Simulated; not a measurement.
# Pd3Gd, r2SCAN: a self-consistent calculation at fixed positions

Program: an electronic-structure code (development build), plane waves with its own PAW datasets. The cell is a slab in vacuum. It was generated, and needn't be a real material.

## Input

Lengths are in Å, energies in eV and positions fractional. Keys for the starting density, mixing and convergence are left out.

```yaml
crystal:
  lattice:
    - [3.946828, 0.0, 0.0]
    - [-0.102135, -5.868042, 0.0]
    - [0.0, 0.0, 18.50033968]
  atoms:
    - { symbol: Pd, position: [0.548121, 0.143869, 0.53311056], spin: 1.0 }
    - { symbol: Pd, position: [0.52046, 0.604586, 0.54054898], spin: 1.0 }
    - { symbol: Pd, position: [0.016322, 0.360715, 0.45945102], spin: 1.0 }
    - { symbol: Gd, position: [0.969445, 0.854843, 0.46162611], spin: 7.0 }
kpoints:
  mp_grid: { grid: [5, 3, 1], shift: [0.5, 0.5, 0.0] }
magnetization:
  spin_polarized: true
scf:
  occupations: { method: cold, width: 0.1183 }
hamiltonian:
  pseudopotentials: { kind: paw }
  xc: r2scan
efield:
  axis: 3
  dipole_correction: true
basis:
  ecutwfc: 500
```

## Result

- Free energy: -30301.7535 eV per cell, -7575.4384 eV per atom (its zero depends on the PAW datasets)
- Energy extrapolated to zero smearing: -30301.7525 eV per cell
- Valence electrons: 72
- k-points at the start of the run: 8
- Spin: collinear
- Total spin moment of the cell: about 7.4 μB

Electrons near each atom are the smooth valence density's integral over a sphere (radii in Å: Pd 1.40, Gd 1.40). The spheres may overlap, only waves up to 11 Å⁻¹ are summed, and the values aren't ionic charges. The spin moments are the program's own, from other spheres that don't overlap.

| Atom | Electrons | Spin moment, μB |
|---|---|---|
| Pd 1 | 17.23 | -0.04 |
| Pd 2 | 17.19 | -0.04 |
| Pd 3 | 17.22 | 0.00 |
| Gd 4 | 15.70 | 7.03 |

Long-wave Fourier components of the smooth valence density, as its integral over the cell times exp(-iG·r), in electrons:

| h k l | d, Å | Re | Im |
|---|---|---|---|
| 0 0 1 | 18.500 | -69.0 | -0.49 |
| 0 0 2 | 9.250 | 60.5 | 0.77 |
| 0 0 3 | 6.167 | -48.1 | -0.74 |
| 0 1 0 | 5.868 | -3.90 | -3.32 |
| 0 1 1 | 5.593 | 3.32 | 2.64 |
| 0 1 -1 | 5.593 | 3.87 | 3.88 |
| 0 1 2 | 4.955 | -2.33 | -1.96 |
| 0 1 -2 | 4.955 | -3.18 | -4.25 |
| 0 0 4 | 4.625 | 33.8 | 0.44 |
| 0 1 3 | 4.251 | 1.15 | 1.36 |
| 0 1 -3 | 4.251 | 1.93 | 4.36 |
| 1 0 0 | 3.946 | -0.88 | 6.92 |
| 1 0 1 | 3.859 | -0.11 | -19.0 |
| 1 0 -1 | 3.859 | 2.04 | 5.67 |

This state isn't known to be the ground state.
